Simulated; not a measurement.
# F6CdPd, PBE: a self-consistent calculation at fixed positions

Program: an electronic-structure code (development build), plane waves with its own PAW datasets. The cell is strained, with displaced atoms. It was generated, and needn't be a real material.

## Input

Lengths are in Å, energies in eV and positions fractional. Keys for the starting density, mixing and convergence are left out.

```yaml
crystal:
  lattice:
    - [5.139846, 0.019975, -0.060688]
    - [-2.552624, 4.427954, 0.033894]
    - [-2.621459, 1.473197, 4.901505]
  atoms:
    - { symbol: F, position: [0.198655, 0.028944, 0.746603] }
    - { symbol: F, position: [0.896059, 0.42112, 0.718266] }
    - { symbol: F, position: [0.605417, 0.736679, 0.763417] }
    - { symbol: F, position: [0.737772, 0.908942, 0.257013] }
    - { symbol: F, position: [0.105077, 0.594265, 0.255646] }
    - { symbol: F, position: [0.459869, 0.2401, 0.252676] }
    - { symbol: Cd, position: [0.46202, 0.498341, 0.483047] }
    - { symbol: Pd, position: [0.064236, 0.071019, 0.012727] }
kpoints:
  mp_grid: { grid: [4, 4, 4], shift: [0.0, 0.0, 0.0] }
magnetization:
  spin_polarized: false
scf:
  occupations: { method: fermi_dirac }
  lower_state_search: "off"
hamiltonian:
  pseudopotentials: { kind: paw }
  xc: pbe
basis:
  ecutwfc: 420
```

## Result

- Free energy: -20070.4700 eV per cell, -2508.8088 eV per atom (its zero depends on the PAW datasets)
- Energy extrapolated to zero smearing: -20070.4445 eV per cell
- Valence electrons: 80
- k-points at the start of the run: 36
- Spin: not polarised

Electrons near each atom are the smooth valence density's integral over a sphere (radii in Å: F 0.96, Cd 1.40, Pd 1.40). The spheres may overlap, only waves up to 11 Å⁻¹ are summed, and the values aren't ionic charges.

| Atom | Electrons |
|---|---|
| F 1 | 6.58 |
| F 2 | 6.62 |
| F 3 | 6.60 |
| F 4 | 6.60 |
| F 5 | 6.71 |
| F 6 | 6.66 |
| Cd 7 | 19.12 |
| Pd 8 | 17.03 |

Long-wave Fourier components of the smooth valence density, as its integral over the cell times exp(-iG·r), in electrons:

| h k l | d, Å | Re | Im |
|---|---|---|---|
| 0 0 1 | 4.869 | -3.43 | -3.03 |
| 1 -1 -1 | 4.266 | -2.09 | -3.01 |
| 1 0 0 | 4.244 | -2.30 | -6.58 |
| 0 1 0 | 4.244 | -2.81 | -3.29 |
| 1 0 -1 | 3.841 | 26.9 | -5.94 |
| 0 1 1 | 3.796 | 25.7 | -4.10 |
| 1 -1 0 | 3.754 | 26.8 | 2.05 |
| 1 -1 -2 | 2.848 | 25.5 | 1.74 |
| 0 1 -1 | 2.817 | 24.8 | -4.10 |
| 1 0 1 | 2.799 | 19.6 | 1.89 |
| 1 1 0 | 2.573 | 8.09 | -4.71 |
| 2 -1 -1 | 2.569 | 3.89 | 3.04 |
| 1 -2 -1 | 2.555 | 4.64 | 9.02 |
| 1 0 -2 | 2.466 | -2.68 | -2.24 |

This state isn't known to be the ground state.
